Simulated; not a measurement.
# SiO2H4, PBE: a self-consistent calculation at fixed positions

Program: an electronic-structure code (development build), plane waves with its own PAW datasets. The system is an isolated atom, molecule or cluster in a periodic box.

## Input

Lengths are in Å, energies in eV and positions fractional. Keys for the starting density, mixing and convergence are left out.

```yaml
crystal:
  lattice:
    - [15.077419, 0.0, 0.0]
    - [0.0, 13.393775, 0.0]
    - [0.0, 0.0, 13.220191]
  atoms:
    - { symbol: Si, position: [0.561067442, 0.477322914, 0.527725528] }
    - { symbol: O, position: [0.4575541, 0.424183624, 0.5503079] }
    - { symbol: O, position: [0.399424809, 0.479756478, 0.498396508] }
    - { symbol: H, position: [0.561430761, 0.58066391, 0.568696892] }
    - { symbol: H, position: [0.627489738, 0.41933609, 0.575157945] }
    - { symbol: H, position: [0.579880908, 0.483723774, 0.424842055] }
    - { symbol: H, position: [0.372510262, 0.523668092, 0.548865981] }
kpoints:
  mp_grid: { grid: [1, 1, 1], shift: [0.0, 0.0, 0.0] }
magnetization:
  spin_polarized: false
scf:
  occupations: { method: fermi_dirac, width: 0.044 }
  lower_state_search: "off"
hamiltonian:
  pseudopotentials: { kind: paw }
  xc: pbe
basis:
  ecutwfc: 420
```

## Result

- Free energy: -1830.6366 eV per cell, -261.5195 eV per atom (its zero depends on the PAW datasets)
- Energy extrapolated to zero smearing: -1830.6366 eV per cell
- Valence electrons: 20
- k-points at the start of the run: 1
- Spin: not polarised

Electrons near each atom are the smooth valence density's integral over a sphere (radii in Å: Si 1.40, O 0.95, H 0.66). The spheres may overlap, only waves up to 11 Å⁻¹ are summed, and the values aren't ionic charges.

| Atom | Electrons |
|---|---|
| Si 1 | 4.56 |
| O 2 | 5.94 |
| O 3 | 6.01 |
| H 4 | 0.73 |
| H 5 | 0.77 |
| H 6 | 0.79 |
| H 7 | 1.03 |

Long-wave Fourier components of the smooth valence density, as its integral over the cell times exp(-iG·r), in electrons:

| h k l | d, Å | Re | Im |
|---|---|---|---|
| 1 0 0 | 15.077 | -17.2 | -2.83 |
| 0 1 0 | 13.394 | -18.4 | -4.05 |
| 0 0 1 | 13.220 | -18.7 | 3.06 |
| 1 1 0 | 10.013 | 15.0 | 6.35 |
| 1 -1 0 | 10.013 | 16.5 | -0.82 |
| 1 0 1 | 9.940 | 16.2 | 0.19 |
| 1 0 -1 | 9.940 | 16.0 | 5.64 |
| 0 1 1 | 9.409 | 18.1 | 1.15 |
| 0 1 -1 | 9.409 | 16.4 | 6.43 |
| 1 1 1 | 7.982 | -15.0 | -3.97 |
| 1 1 -1 | 7.982 | -13.1 | -8.44 |
| 1 -1 1 | 7.982 | -14.8 | 2.99 |
| 1 -1 -1 | 7.982 | -16.2 | -1.96 |
| 2 0 0 | 7.539 | 10.1 | 4.66 |

This state isn't known to be the ground state.
